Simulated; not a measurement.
# I4Se4Cu3Hg4, PBE +U: a self-consistent calculation at fixed positions

Program: an electronic-structure code (development build), plane waves with its own PAW datasets. The cell is a crystal's, with a point defect. It was generated, and needn't be a real material.

## Input

Lengths are in Å, energies in eV and positions fractional. Keys for the starting density, mixing and convergence are left out.

```yaml
crystal:
  lattice:
    - [7.068941, 0.05111, 0.073458]
    - [0.059364, 8.413578, 0.063643]
    - [0.071474, 0.053314, 6.93524]
  atoms:
    - { symbol: I, position: [0.911466, 0.628346, 0.406932] }
    - { symbol: I, position: [0.091081, 0.366785, 0.901128] }
    - { symbol: I, position: [0.589032, 0.127965, 0.902249] }
    - { symbol: I, position: [0.409455, 0.86868, 0.40414] }
    - { symbol: Se, position: [0.110367, 0.842407, 0.878806] }
    - { symbol: Se, position: [0.895325, 0.153382, 0.382325] }
    - { symbol: Se, position: [0.391181, 0.351104, 0.381554] }
    - { symbol: Se, position: [0.61155, 0.656684, 0.878594] }
    - { symbol: Cu, position: [0.077486, 0.361787, 0.297301], spin: 1.0 }
    - { symbol: Cu, position: [0.914051, 0.639191, 0.797513], spin: 1.0 }
    - { symbol: Cu, position: [0.418308, 0.865597, 0.792072], spin: 1.0 }
    - { symbol: Hg, position: [0.028668, 0.955205, 0.180482] }
    - { symbol: Hg, position: [0.967699, 0.03578, 0.675539] }
    - { symbol: Hg, position: [0.462055, 0.456933, 0.686283] }
    - { symbol: Hg, position: [0.531806, 0.54193, 0.183206] }
kpoints:
  mp_grid: { grid: [3, 2, 3], shift: [0.5, 0.0, 0.5] }
magnetization:
  spin_polarized: true
scf:
  occupations: { method: fermi_dirac }
  lower_state_search: "off"
hamiltonian:
  pseudopotentials: { kind: paw }
  xc: pbe
  hubbard:
    projectors: all-electron-ortho-atomic
    sites: [{ species: Cu, l: d, u_eff: 4.03 }]
basis:
  ecutwfc: 420
```

## Result

- Free energy: -127057.0668 eV per cell, -8470.4711 eV per atom (its zero depends on the PAW datasets)
- Energy extrapolated to zero smearing: -127056.9609 eV per cell
- Valence electrons: 269
- k-points at the start of the run: 10
- Spin: collinear, with every site's spin moment under 0.01 μB

Electrons near each atom are the smooth valence density's integral over a sphere (radii in Å: I 1.40, Se 1.40, Cu 1.40, Hg 1.40). The spheres may overlap, only waves up to 11 Å⁻¹ are summed, and the values aren't ionic charges.

| Atom | Electrons |
|---|---|
| I 1 | 15.13 |
| I 2 | 15.11 |
| I 3 | 15.09 |
| I 4 | 15.09 |
| Se 5 | 15.46 |
| Se 6 | 15.36 |
| Se 7 | 15.31 |
| Se 8 | 15.45 |
| Cu 9 | 18.72 |
| Cu 10 | 18.75 |
| Cu 11 | 18.72 |
| Hg 12 | 18.72 |
| Hg 13 | 18.78 |
| Hg 14 | 18.70 |
| Hg 15 | 18.77 |

Long-wave Fourier components of the smooth valence density, as its integral over the cell times exp(-iG·r), in electrons:

| h k l | d, Å | Re | Im |
|---|---|---|---|
| 0 1 0 | 8.412 | -11.4 | 15.1 |
| 1 0 0 | 7.067 | 16.0 | -8.81 |
| 0 0 1 | 6.934 | 3.62 | 18.2 |
| 1 1 0 | 5.449 | 19.3 | -15.9 |
| 0 1 1 | 5.390 | -26.9 | 29.3 |
| 1 -1 0 | 5.374 | 33.5 | 6.25 |
| 0 1 -1 | 5.311 | 32.7 | 6.62 |
| 1 0 1 | 5.001 | -12.5 | -11.9 |
| 1 0 -1 | 4.899 | 2.17 | 18.0 |
| 1 1 1 | 4.338 | -7.31 | -8.59 |
| 1 -1 1 | 4.260 | 13.2 | -26.0 |
| 1 -1 -1 | 4.235 | -21.6 | 2.57 |
| 1 1 -1 | 4.232 | 3.36 | 1.23 |
| 0 2 0 | 4.206 | 24.2 | 18.0 |

This state isn't known to be the ground state.
